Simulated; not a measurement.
# ZrRb2Cl6, a composed functional: a self-consistent calculation at fixed positions

Program: an electronic-structure code (development build), plane waves with its own PAW datasets. The cell is strained, with displaced atoms. It was generated, and needn't be a real material.

## Input

Lengths are in Å, energies in eV and positions fractional. Keys for the starting density, mixing and convergence are left out.

```yaml
crystal:
  lattice:
    - [0.090746, 5.12633, 5.157919]
    - [5.280523, 0.08778, 5.160885]
    - [5.239069, 5.087841, 0.129235]
  atoms:
    - { symbol: Zr, position: [0.01133, 0.013135, 0.962069] }
    - { symbol: Rb, position: [0.237348, 0.25607, 0.277257] }
    - { symbol: Rb, position: [0.7374, 0.712486, 0.744884] }
    - { symbol: Cl, position: [0.795175, 0.200421, 0.233805] }
    - { symbol: Cl, position: [0.230724, 0.789428, 0.203821] }
    - { symbol: Cl, position: [0.227324, 0.791905, 0.761591] }
    - { symbol: Cl, position: [0.766459, 0.247118, 0.76576] }
    - { symbol: Cl, position: [0.224066, 0.290185, 0.765412] }
    - { symbol: Cl, position: [0.823083, 0.721262, 0.242416] }
kpoints:
  mp_grid: { grid: [3, 3, 3], shift: [0.0, 0.5, 0.5] }
magnetization:
  spin_polarized: false
scf:
  occupations: { method: cold, width: 0.0134 }
  lower_state_search: "off"
hamiltonian:
  pseudopotentials: { kind: paw }
  xc: { exchange: b88, correlation: pbe }
basis:
  ecutwfc: 420
```

## Result

- Free energy: -17274.1776 eV per cell, -1919.3531 eV per atom (its zero depends on the PAW datasets)
- Energy extrapolated to zero smearing: -17274.1776 eV per cell
- Valence electrons: 72
- k-points at the start of the run: 14
- Spin: not polarised

Electrons near each atom are the smooth valence density's integral over a sphere (radii in Å: Zr 1.40, Rb 1.40, Cl 1.28). The spheres may overlap, only waves up to 11 Å⁻¹ are summed, and the values aren't ionic charges.

| Atom | Electrons |
|---|---|
| Zr 1 | 10.47 |
| Rb 2 | 7.45 |
| Rb 3 | 7.45 |
| Cl 4 | 6.30 |
| Cl 5 | 6.33 |
| Cl 6 | 6.39 |
| Cl 7 | 6.36 |
| Cl 8 | 6.24 |
| Cl 9 | 6.28 |

Long-wave Fourier components of the smooth valence density, as the integral over the cell of the density times exp(-iG·r), in electrons:

| h k l | d, Å | Re | Im |
|---|---|---|---|
| 1 1 1 | 6.034 | 17.1 | 0.83 |
| 0 1 0 | 5.896 | 9.91 | -0.99 |
| 1 0 0 | 5.896 | 16.9 | -1.36 |
| 0 0 1 | 5.834 | 11.9 | 2.37 |
| 0 1 1 | 5.213 | 7.76 | -0.26 |
| 1 1 0 | 5.092 | 7.32 | -3.33 |
| 1 0 1 | 5.062 | 7.05 | -2.26 |
| 1 2 1 | 3.690 | 8.84 | 3.15 |
| 1 1 2 | 3.648 | 8.23 | 0.03 |
| 2 1 1 | 3.635 | 9.36 | 4.05 |
| 1 -1 0 | 3.615 | 8.56 | -1.30 |
| 1 0 -1 | 3.597 | 8.98 | 0.30 |
| 0 1 -1 | 3.546 | 8.32 | 1.40 |
| 1 2 2 | 3.166 | -2.15 | 1.39 |

This state isn't known to be the ground state.
